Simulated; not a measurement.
# YRh, PBEsol: a self-consistent calculation at fixed positions

Program: an electronic-structure code (development build), plane waves with its own PAW datasets. The cell matches entry 2310893 of the Crystallography Open Database, at 1.012 times its volume per atom.

## Input

Lengths are in Å, energies in eV and positions fractional. Keys for the starting density, mixing and convergence are left out.

```yaml
crystal:
  lattice:
    - [3.42084442, 0.0, 0.0]
    - [0.0, 3.42084442, 0.0]
    - [0.0, 0.0, 3.42084442]
  atoms:
    - { symbol: "Y", position: [0.5, 0.5, 0.5] }
    - { symbol: Rh, position: [0.0, 0.0, 0.0] }
kpoints:
  mp_grid: { grid: [5, 5, 5], shift: [0.0, 0.0, 0.0] }
magnetization:
  spin_polarized: false
scf:
  occupations: { method: cold, width: 0.0846 }
  lower_state_search: "off"
hamiltonian:
  pseudopotentials: { kind: paw }
  xc: pbesol
basis:
  ecutwfc: 420
```

## Result

- Free energy: -10135.5272 eV per cell, -5067.7636 eV per atom (its zero depends on the PAW datasets)
- Energy extrapolated to zero smearing: -10135.5272 eV per cell
- Valence electrons: 28
- k-points at the start of the run: 10
- Spin: not polarised

Electrons near each atom are the smooth valence density's integral over a sphere (radii in Å: Y 1.40, Rh 1.40). The spheres may overlap, only waves up to 11 Å⁻¹ are summed, and the values aren't ionic charges.

| Atom | Electrons |
|---|---|
| Y 1 | 9.00 |
| Rh 2 | 16.23 |

Long-wave Fourier components of the smooth valence density, as its integral over the cell times exp(-iG·r), in electrons:

| h k l | d, Å | Re | Im |
|---|---|---|---|
| 0 0 1 | 3.421 | 5.84 | 0.00 |
| 0 1 0 | 3.421 | 5.84 | 0.00 |
| 1 0 0 | 3.421 | 5.84 | 0.00 |
| 0 1 1 | 2.419 | 12.5 | 0.00 |
| 0 1 -1 | 2.419 | 12.5 | 0.00 |
| 1 0 1 | 2.419 | 12.5 | 0.00 |
| 1 0 -1 | 2.419 | 12.5 | 0.00 |
| 1 1 0 | 2.419 | 12.5 | 0.00 |
| 1 -1 0 | 2.419 | 12.5 | 0.00 |
| 1 1 1 | 1.975 | 3.67 | 0.00 |
| 1 1 -1 | 1.975 | 3.67 | 0.00 |
| 1 -1 1 | 1.975 | 3.67 | 0.00 |
| 1 -1 -1 | 1.975 | 3.67 | 0.00 |
| 0 0 2 | 1.710 | 6.96 | 0.00 |

This state isn't known to be the ground state.
